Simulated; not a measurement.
# CsF6Nb, r2SCAN: a self-consistent calculation at fixed positions

Program: an electronic-structure code (development build), plane waves with its own PAW datasets. The cell is a slab in vacuum. It was generated, and needn't be a real material.

## Input

Lengths are in Å, energies in eV and positions fractional. Keys for the starting density, mixing and convergence are left out.

```yaml
crystal:
  lattice:
    - [5.23897, 0.0, 0.0]
    - [-0.588428, -5.139617, 0.0]
    - [0.0, 0.0, 21.05646085]
  atoms:
    - { symbol: Cs, position: [0.899063, 0.888739, 0.59632343] }
    - { symbol: F, position: [0.289063, 0.571861, 0.40367658] }
    - { symbol: F, position: [0.568024, 0.188517, 0.42735071] }
    - { symbol: F, position: [0.156471, 0.25507, 0.49412567] }
    - { symbol: F, position: [0.618357, 0.334478, 0.54677435] }
    - { symbol: F, position: [0.35086, 0.721724, 0.52187496] }
    - { symbol: F, position: [0.760749, 0.656154, 0.4553013] }
    - { symbol: Nb, position: [0.461537, 0.453115, 0.47611263] }
kpoints:
  mp_grid: { grid: [4, 4, 1], shift: [0.0, 0.5, 0.0] }
magnetization:
  spin_polarized: true
scf:
  occupations: { method: fermi_dirac }
hamiltonian:
  pseudopotentials: { kind: paw }
  xc: r2scan
efield:
  axis: 3
  dipole_correction: true
basis:
  ecutwfc: 500
```

## Result

- Free energy: -15115.6753 eV per cell, -1889.4594 eV per atom (its zero depends on the PAW datasets)
- Energy extrapolated to zero smearing: -15115.6753 eV per cell
- Valence electrons: 64
- k-points at the start of the run: 8
- Spin: collinear, with every site's spin moment under 0.01 μB

Electrons near each atom are the smooth valence density's integral over a sphere (radii in Å: Cs 1.40, F 0.96, Nb 1.40). The spheres may overlap, only waves up to 11 Å⁻¹ are summed, and the values aren't ionic charges.

| Atom | Electrons |
|---|---|
| Cs 1 | 6.66 |
| F 2 | 6.72 |
| F 3 | 6.76 |
| F 4 | 6.81 |
| F 5 | 6.83 |
| F 6 | 6.82 |
| F 7 | 6.78 |
| Nb 8 | 12.99 |

Long-wave Fourier components of the smooth valence density, as its integral over the cell times exp(-iG·r), in electrons:

| h k l | d, Å | Re | Im |
|---|---|---|---|
| 0 0 1 | 21.056 | -59.1 | -3.49 |
| 0 0 2 | 10.528 | 46.2 | 6.68 |
| 0 0 3 | 7.019 | -29.6 | -8.94 |
| 0 0 4 | 5.264 | 14.4 | 9.48 |
| 1 0 0 | 5.205 | -16.8 | -2.22 |
| 0 1 0 | 5.140 | -16.4 | -2.52 |
| 1 0 1 | 5.053 | 12.6 | 7.72 |
| 1 0 -1 | 5.053 | 20.0 | -2.96 |
| 0 1 1 | 4.993 | 14.4 | 9.09 |
| 0 1 -1 | 4.993 | 17.5 | -2.89 |
| 1 0 2 | 4.666 | -9.36 | -11.4 |
| 1 0 -2 | 4.666 | -20.2 | 5.74 |
| 0 1 2 | 4.619 | -12.1 | -14.1 |
| 0 1 -2 | 4.619 | -16.8 | 5.29 |

This state isn't known to be the ground state.
